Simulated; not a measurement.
# GdAl2Na2, PBE: a self-consistent calculation at fixed positions

Program: an electronic-structure code (development build), plane waves with its own PAW datasets. The cell is a known structure type with other elements put in, then strained and with its atoms displaced. It was generated, and needn't be a real material.

## Input

Lengths are in Å, energies in eV and positions fractional. Keys for the starting density, mixing and convergence are left out.

```yaml
crystal:
  lattice:
    - [2.209523, 3.729193, -0.007446]
    - [-2.19293, 3.719613, -0.060122]
    - [0.083535, -0.061864, 6.959826]
  atoms:
    - { symbol: Gd, position: [0.990488, 0.031317, 0.004931] }
    - { symbol: Al, position: [0.357049, 0.305585, 0.650603] }
    - { symbol: Al, position: [0.668458, 0.654618, 0.349155] }
    - { symbol: Na, position: [0.324897, 0.324732, 0.283296] }
    - { symbol: Na, position: [0.657078, 0.659826, 0.738451] }
kpoints:
  mp_grid: { grid: [5, 5, 3], shift: [0.5, 0.5, 0.5] }
magnetization:
  spin_polarized: false
scf:
  occupations: { method: fermi_dirac }
  lower_state_search: "off"
hamiltonian:
  pseudopotentials: { kind: paw }
  xc: pbe
basis:
  ecutwfc: 420
```

## Result

- Free energy: -13368.8301 eV per cell, -2673.7660 eV per atom (its zero depends on the PAW datasets)
- Energy extrapolated to zero smearing: -13368.3436 eV per cell
- Valence electrons: 42
- k-points at the start of the run: 38
- Spin: not polarised

Electrons near each atom are the smooth valence density's integral over a sphere (radii in Å: Gd 1.40, Al 1.40, Na 1.40). The spheres may overlap, only waves up to 11 Å⁻¹ are summed, and the values aren't ionic charges.

| Atom | Electrons |
|---|---|
| Gd 1 | 15.84 |
| Al 2 | 1.93 |
| Al 3 | 1.94 |
| Na 4 | 8.73 |
| Na 5 | 8.69 |

Long-wave Fourier components of the smooth valence density, as its integral over the cell times exp(-iG·r), in electrons:

| h k l | d, Å | Re | Im |
|---|---|---|---|
| 0 0 1 | 6.957 | 10.9 | -0.34 |
| 1 0 0 | 3.797 | 3.99 | 0.44 |
| 0 1 0 | 3.781 | 4.11 | -2.91 |
| 1 1 0 | 3.724 | 4.07 | -2.49 |
| 0 0 2 | 3.479 | -2.05 | 1.09 |
| 0 1 -1 | 3.365 | 23.3 | -0.52 |
| 1 0 1 | 3.349 | 2.06 | 0.33 |
| 1 0 -1 | 3.317 | 23.4 | 2.67 |
| 1 1 -1 | 3.308 | 2.03 | -2.99 |
| 0 1 1 | 3.282 | 1.48 | -2.15 |
| 1 1 1 | 3.259 | 23.0 | -1.45 |
| 0 1 -2 | 2.599 | 12.3 | -0.67 |
| 1 0 2 | 2.580 | 18.0 | -0.75 |
| 1 1 -2 | 2.565 | 17.7 | 1.45 |

This state isn't known to be the ground state.
